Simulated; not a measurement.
# Re7, PBEsol +U with spin-orbit coupling: a self-consistent calculation at fixed positions

Program: an electronic-structure code (development build), plane waves with its own PAW datasets. The cell is a crystal's, with a point defect. It was generated, and needn't be a real material.

## Input

Lengths are in Å, energies in eV and positions fractional. Keys for the starting density, mixing and convergence are left out.

```yaml
crystal:
  lattice:
    - [2.664408, 0.001384, -4.259611]
    - [-2.665452, 4.618118, -0.002152]
    - [2.667459, -0.000828, 4.261519]
  atoms:
    - { symbol: Re, position: [0.073398, 0.40578, 0.290069], spin: 2, spin_axis: [0.53057, -0.00016, 0.84764] }
    - { symbol: Re, position: [0.024175, 0.867945, 0.275876], spin: 2, spin_axis: [0.53057, -0.00016, 0.84764] }
    - { symbol: Re, position: [0.474949, 0.325698, 0.792144], spin: 2, spin_axis: [0.53057, -0.00016, 0.84764] }
    - { symbol: Re, position: [0.556978, 0.809951, 0.79111], spin: 2, spin_axis: [0.53057, -0.00016, 0.84764] }
    - { symbol: Re, position: [0.469704, 0.171328, 0.169878], spin: 2, spin_axis: [0.53057, -0.00016, 0.84764] }
    - { symbol: Re, position: [0.511702, 0.709609, 0.249431], spin: 2, spin_axis: [0.53057, -0.00016, 0.84764] }
    - { symbol: Re, position: [0.940578, 0.626936, 0.725524], spin: 2, spin_axis: [0.53057, -0.00016, 0.84764] }
kpoints:
  mp_grid: { grid: [5, 4, 5], shift: [0.0, 0.0, 0.0] }
magnetization:
  noncollinear: true
  spin_orbit: true
scf:
  occupations: { method: fermi_dirac }
hamiltonian:
  pseudopotentials: { kind: paw_fr }
  xc: pbesol
  hubbard:
    projectors: all-electron-ortho-atomic
    sites: [{ species: Re, l: d, u_eff: 3.45 }]
basis:
  ecutwfc: 420
```

## Result

- Free energy: -75310.9000 eV per cell, -10758.7000 eV per atom (its zero depends on the PAW datasets)
- Energy extrapolated to zero smearing: -75310.8051 eV per cell
- Valence electrons: 105
- k-points at the start of the run: 100
- Spin: spinor wavefunctions, with every site's spin moment under 0.01 μB

Electrons near each atom are the smooth valence density's integral over a sphere (radii in Å: Re 1.40). The spheres may overlap, only waves up to 11 Å⁻¹ are summed, and the values aren't ionic charges.

| Atom | Electrons |
|---|---|
| Re 1 | 14.22 |
| Re 2 | 14.43 |
| Re 3 | 14.41 |
| Re 4 | 14.59 |
| Re 5 | 14.30 |
| Re 6 | 14.43 |
| Re 7 | 14.13 |

Eigenvalues of the Hubbard occupation matrices (spin and orbital together):

- Re 1 5d: 0.49 0.50 0.52 0.52 0.57 0.57 0.70 0.70 0.72 0.72
- Re 2 5d: 0.47 0.47 0.54 0.54 0.60 0.60 0.70 0.70 0.72 0.72
- Re 3 5d: 0.51 0.51 0.53 0.53 0.57 0.57 0.69 0.69 0.71 0.71
- Re 4 5d: 0.48 0.48 0.55 0.55 0.60 0.60 0.69 0.69 0.70 0.70
- Re 5 5d: 0.48 0.48 0.54 0.54 0.58 0.58 0.70 0.70 0.72 0.72
- Re 6 5d: 0.47 0.47 0.55 0.55 0.58 0.58 0.69 0.69 0.72 0.72
- Re 7 5d: 0.46 0.46 0.55 0.55 0.58 0.58 0.70 0.70 0.72 0.72

Long-wave Fourier components of the smooth valence density, as its integral over the cell times exp(-iG·r), in electrons:

| h k l | d, Å | Re | Im |
|---|---|---|---|
| 0 1 0 | 4.618 | -8.26 | 11.7 |
| 1 0 -1 | 4.261 | -3.09 | 10.5 |
| 0 1 -1 | 4.061 | 8.19 | 3.16 |
| 0 0 1 | 4.061 | 4.67 | -9.66 |
| 1 0 0 | 4.060 | -11.6 | -1.59 |
| 1 -1 0 | 4.058 | 2.91 | -7.42 |
| 1 1 -1 | 3.132 | 2.34 | 8.48 |
| 1 -1 -1 | 3.131 | -6.41 | -3.52 |
| 1 -1 1 | 2.666 | 6.82 | -2.27 |
| 0 2 -1 | 2.545 | -6.12 | -0.15 |
| 1 1 0 | 2.545 | -13.0 | 6.10 |
| 0 1 1 | 2.545 | 0.41 | -8.70 |
| 1 -2 0 | 2.544 | 14.9 | -7.06 |
| 1 1 -2 | 2.420 | 5.79 | -5.46 |

This state isn't known to be the ground state.
